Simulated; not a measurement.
# BaZrO3, PBE: a self-consistent calculation at fixed positions

Program: an electronic-structure code (development build), plane waves with its own PAW datasets. The cell is a known structure type with other elements put in, at an estimated volume. It was generated, and needn't be a real material.

## Input

Lengths are in Å, energies in eV and positions fractional. Keys for the starting density, mixing and convergence are left out.

```yaml
crystal:
  lattice:
    - [4.237375, 0.0, 0.0]
    - [0.0, 4.237375, 0.0]
    - [0.0, 0.0, 4.237375]
  atoms:
    - { symbol: Ba, position: [0.5, 0.5, 0.5] }
    - { symbol: Zr, position: [0.0, 0.0, 0.0] }
    - { symbol: O, position: [0.5, 0.0, 0.0] }
    - { symbol: O, position: [0.0, 0.5, 0.0] }
    - { symbol: O, position: [0.0, 0.0, 0.5] }
kpoints:
  mp_grid: { grid: [4, 4, 4], shift: [0.5, 0.5, 0.5] }
magnetization:
  spin_polarized: false
scf:
  occupations: { method: fermi_dirac, width: 0.0137 }
  lower_state_search: "off"
hamiltonian:
  pseudopotentials: { kind: paw }
  xc: pbe
basis:
  ecutwfc: 420
```

## Result

- Free energy: -11844.7016 eV per cell, -2368.9403 eV per atom (its zero depends on the PAW datasets)
- Energy extrapolated to zero smearing: -11844.7016 eV per cell
- Valence electrons: 40
- k-points at the start of the run: 4
- Spin: not polarised

Electrons near each atom are the smooth valence density's integral over a sphere (radii in Å: Ba 1.40, Zr 1.40, O 0.95). The spheres may overlap, only waves up to 11 Å⁻¹ are summed, and the values aren't ionic charges.

| Atom | Electrons |
|---|---|
| Ba 1 | 7.36 |
| Zr 2 | 10.35 |
| O 3 | 5.70 |
| O 4 | 5.70 |
| O 5 | 5.70 |

Long-wave Fourier components of the smooth valence density, as its integral over the cell times exp(-iG·r), in electrons:

| h k l | d, Å | Re | Im |
|---|---|---|---|
| 0 0 1 | 4.237 | 7.73 | 0.00 |
| 0 1 0 | 4.237 | 7.73 | 0.00 |
| 1 0 0 | 4.237 | 7.73 | 0.00 |
| 0 1 1 | 2.996 | 4.71 | 0.00 |
| 0 1 -1 | 2.996 | 4.71 | 0.00 |
| 1 0 1 | 2.996 | 4.71 | 0.00 |
| 1 0 -1 | 2.996 | 4.71 | 0.00 |
| 1 1 0 | 2.996 | 4.71 | 0.00 |
| 1 -1 0 | 2.996 | 4.71 | 0.00 |
| 1 1 1 | 2.446 | -9.22 | 0.00 |
| 1 1 -1 | 2.446 | -9.22 | 0.00 |
| 1 -1 1 | 2.446 | -9.22 | 0.00 |
| 1 -1 -1 | 2.446 | -9.22 | 0.00 |
| 0 0 2 | 2.119 | 14.7 | 0.00 |

This state isn't known to be the ground state.
